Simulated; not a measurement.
# Li2TiB2, a composed functional: a self-consistent calculation at fixed positions

Program: an electronic-structure code (development build), plane waves with its own PAW datasets. The cell is a stack of two films. It was generated, and needn't be a real material.

## Input

Lengths are in Å, energies in eV and positions fractional. Keys for the starting density, mixing and convergence are left out.

```yaml
crystal:
  lattice:
    - [3.086992, 0.008337, -0.009516]
    - [-0.523571, -3.034073, -0.006412]
    - [-0.024372, 0.020378, 7.950078]
  atoms:
    - { symbol: Li, position: [0.965401, 0.377768, 0.146115] }
    - { symbol: Li, position: [0.428926, 0.872068, 0.455919] }
    - { symbol: Ti, position: [0.39084, 0.442923, 0.914468] }
    - { symbol: B, position: [0.384238, 0.973289, 0.658304] }
    - { symbol: B, position: [0.854132, 0.97977, 0.801646] }
kpoints:
  mp_grid: { grid: [6, 6, 3], shift: [0.5, 0.0, 0.0] }
magnetization:
  spin_polarized: false
scf:
  occupations: { method: gaussian, width: 0.0241 }
  lower_state_search: "off"
hamiltonian:
  pseudopotentials: { kind: paw }
  xc:
    exchange: { pbe: { weight: 1.0, kappa: 0.867, mu: 0.2785 } }
    correlation: lyp
basis:
  ecutwfc: 420
```

## Result

- Free energy: -3242.1737 eV per cell, -648.4347 eV per atom (its zero depends on the PAW datasets)
- Energy extrapolated to zero smearing: -3242.1734 eV per cell
- Valence electrons: 24
- k-points at the start of the run: 54
- Spin: not polarised

Electrons near each atom are the smooth valence density's integral over a sphere (radii in Å: Li 1.40, Ti 1.40, B 1.15). The spheres may overlap, only waves up to 11 Å⁻¹ are summed, and the values aren't ionic charges.

| Atom | Electrons |
|---|---|
| Li 1 | 2.78 |
| Li 2 | 3.15 |
| Ti 3 | 11.10 |
| B 4 | 2.72 |
| B 5 | 2.95 |

Long-wave Fourier components of the smooth valence density, as its integral over the cell times exp(-iG·r), in electrons:

| h k l | d, Å | Re | Im |
|---|---|---|---|
| 0 0 1 | 7.950 | 7.89 | 7.64 |
| 0 0 2 | 3.975 | 3.13 | 6.05 |
| 1 0 0 | 3.041 | -5.81 | -4.88 |
| 0 1 0 | 3.033 | -3.97 | -2.13 |
| 1 0 -1 | 2.846 | -3.21 | 1.73 |
| 0 1 -1 | 2.838 | -8.23 | -3.77 |
| 1 0 1 | 2.833 | 0.82 | -5.55 |
| 0 1 1 | 2.829 | -7.53 | -4.60 |
| 0 0 3 | 2.650 | -3.22 | 4.51 |
| 1 0 -2 | 2.423 | -7.06 | 2.52 |
| 0 1 -2 | 2.417 | -2.68 | 3.71 |
| 1 0 2 | 2.407 | -0.96 | -8.26 |
| 0 1 2 | 2.405 | -2.07 | -3.33 |
| 1 -1 0 | 2.361 | 2.57 | 3.50 |

This state isn't known to be the ground state.
